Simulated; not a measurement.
# Sb2Lu, PBE: a self-consistent calculation at fixed positions

Program: an electronic-structure code (development build), plane waves with its own PAW datasets. The cell is a known structure type with other elements put in, at an estimated volume. It was generated, and needn't be a real material.

## Input

Lengths are in Å, energies in eV and positions fractional. Keys for the starting density, mixing and convergence are left out.

```yaml
crystal:
  lattice:
    - [4.299408, 0.0, 0.0]
    - [-2.149704, 3.723403, 0.0]
    - [0.0, 0.0, 4.644281]
  atoms:
    - { symbol: Sb, position: [0.3333, 0.6667, 0.5] }
    - { symbol: Sb, position: [0.6666, 0.3333, 0.5] }
    - { symbol: Lu, position: [0.0, 0.0, 0.0] }
kpoints:
  mp_grid: { grid: [5, 5, 4], shift: [0.0, 0.0, 0.5] }
magnetization:
  spin_polarized: false
scf:
  occupations: { method: gaussian, width: 0.0514 }
  lower_state_search: "off"
hamiltonian:
  pseudopotentials: { kind: paw }
  xc: pbe
basis:
  ecutwfc: 420
```

## Result

- Free energy: -27698.0305 eV per cell, -9232.6768 eV per atom (its zero depends on the PAW datasets)
- Energy extrapolated to zero smearing: -27698.0266 eV per cell
- Valence electrons: 55
- k-points at the start of the run: 18
- Spin: not polarised

Electrons near each atom are the smooth valence density's integral over a sphere (radii in Å: Sb 1.40, Lu 1.40). The spheres may overlap, only waves up to 11 Å⁻¹ are summed, and the values aren't ionic charges.

| Atom | Electrons |
|---|---|
| Sb 1 | 13.63 |
| Sb 2 | 13.63 |
| Lu 3 | 22.75 |

Long-wave Fourier components of the smooth valence density, as its integral over the cell times exp(-iG·r), in electrons:

| h k l | d, Å | Re | Im |
|---|---|---|---|
| 0 0 1 | 4.644 | -2.63 | 0.00 |
| 0 1 0 | 3.723 | 8.69 | 0.00 |
| 1 0 0 | 3.723 | 8.68 | 0.00 |
| 1 -1 0 | 3.723 | 8.68 | 0.00 |
| 0 1 1 | 2.905 | 25.4 | 0.00 |
| 0 1 -1 | 2.905 | 25.4 | 0.00 |
| 1 0 1 | 2.905 | 25.4 | 0.00 |
| 1 0 -1 | 2.905 | 25.4 | 0.00 |
| 1 -1 1 | 2.905 | 25.4 | 0.00 |
| 1 -1 -1 | 2.905 | 25.4 | 0.00 |
| 0 0 2 | 2.322 | 28.2 | 0.00 |
| 1 1 0 | 2.150 | 26.3 | 0.00 |
| 1 -2 0 | 2.150 | 26.3 | 0.00 |
| 2 -1 0 | 2.150 | 26.3 | 0.01 |

This state isn't known to be the ground state.
